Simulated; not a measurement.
# Rh2P2Ca, PBEsol: a self-consistent calculation at fixed positions

Program: an electronic-structure code (development build), plane waves with its own PAW datasets. The cell is disordered. It was generated, and needn't be a real material.

## Input

Lengths are in Å, energies in eV and positions fractional. Keys for the starting density, mixing and convergence are left out.

```yaml
crystal:
  lattice:
    - [5.093243, 0.821961, -0.101995]
    - [0.518625, 4.478324, 0.695886]
    - [-0.465408, -0.454419, 4.612679]
  atoms:
    - { symbol: Rh, position: [0.842213, 0.156227, 0.667767] }
    - { symbol: Rh, position: [0.841914, 0.616827, 0.057475] }
    - { symbol: P, position: [0.524007, 0.275798, 0.168705] }
    - { symbol: P, position: [0.333067, 0.853634, 0.118472] }
    - { symbol: Ca, position: [0.243414, 0.539493, 0.618106] }
kpoints:
  mp_grid: { grid: [4, 4, 4], shift: [0.0, 0.0, 0.0] }
magnetization:
  spin_polarized: false
scf:
  occupations: { method: tetrahedron }
  lower_state_search: "off"
hamiltonian:
  pseudopotentials: { kind: paw }
  xc: pbesol
basis:
  ecutwfc: 420
```

## Result

- Free energy: -15950.2342 eV per cell, -3190.0468 eV per atom (its zero depends on the PAW datasets)
- Valence electrons: 54
- k-points at the start of the run: 36
- Spin: not polarised

Electrons near each atom are the smooth valence density's integral over a sphere (radii in Å: Rh 1.40, P 1.39, Ca 1.40). The spheres may overlap, only waves up to 11 Å⁻¹ are summed, and the values aren't ionic charges.

| Atom | Electrons |
|---|---|
| Rh 1 | 15.91 |
| Rh 2 | 15.94 |
| P 3 | 4.41 |
| P 4 | 4.35 |
| Ca 5 | 8.58 |

Long-wave Fourier components of the smooth valence density, as its integral over the cell times exp(-iG·r), in electrons:

| h k l | d, Å | Re | Im |
|---|---|---|---|
| 1 0 0 | 4.918 | 10.8 | 13.6 |
| 0 0 1 | 4.601 | 4.47 | 7.24 |
| 0 1 0 | 4.383 | -8.21 | -0.96 |
| 1 1 0 | 3.836 | 3.63 | 3.48 |
| 1 0 -1 | 3.645 | 2.77 | 1.35 |
| 0 1 1 | 3.314 | 3.30 | 15.1 |
| 1 0 1 | 3.132 | -0.87 | 12.8 |
| 0 1 -1 | 3.049 | -14.7 | 6.51 |
| 1 1 -1 | 3.013 | -10.6 | -19.9 |
| 1 -1 0 | 2.901 | -5.57 | 2.74 |
| 1 1 1 | 2.883 | -18.9 | 5.62 |
| 1 -1 -1 | 2.631 | 18.6 | -13.3 |
| 2 0 0 | 2.459 | -11.3 | 16.3 |
| 2 1 0 | 2.450 | 5.24 | -2.55 |

This state isn't known to be the ground state.
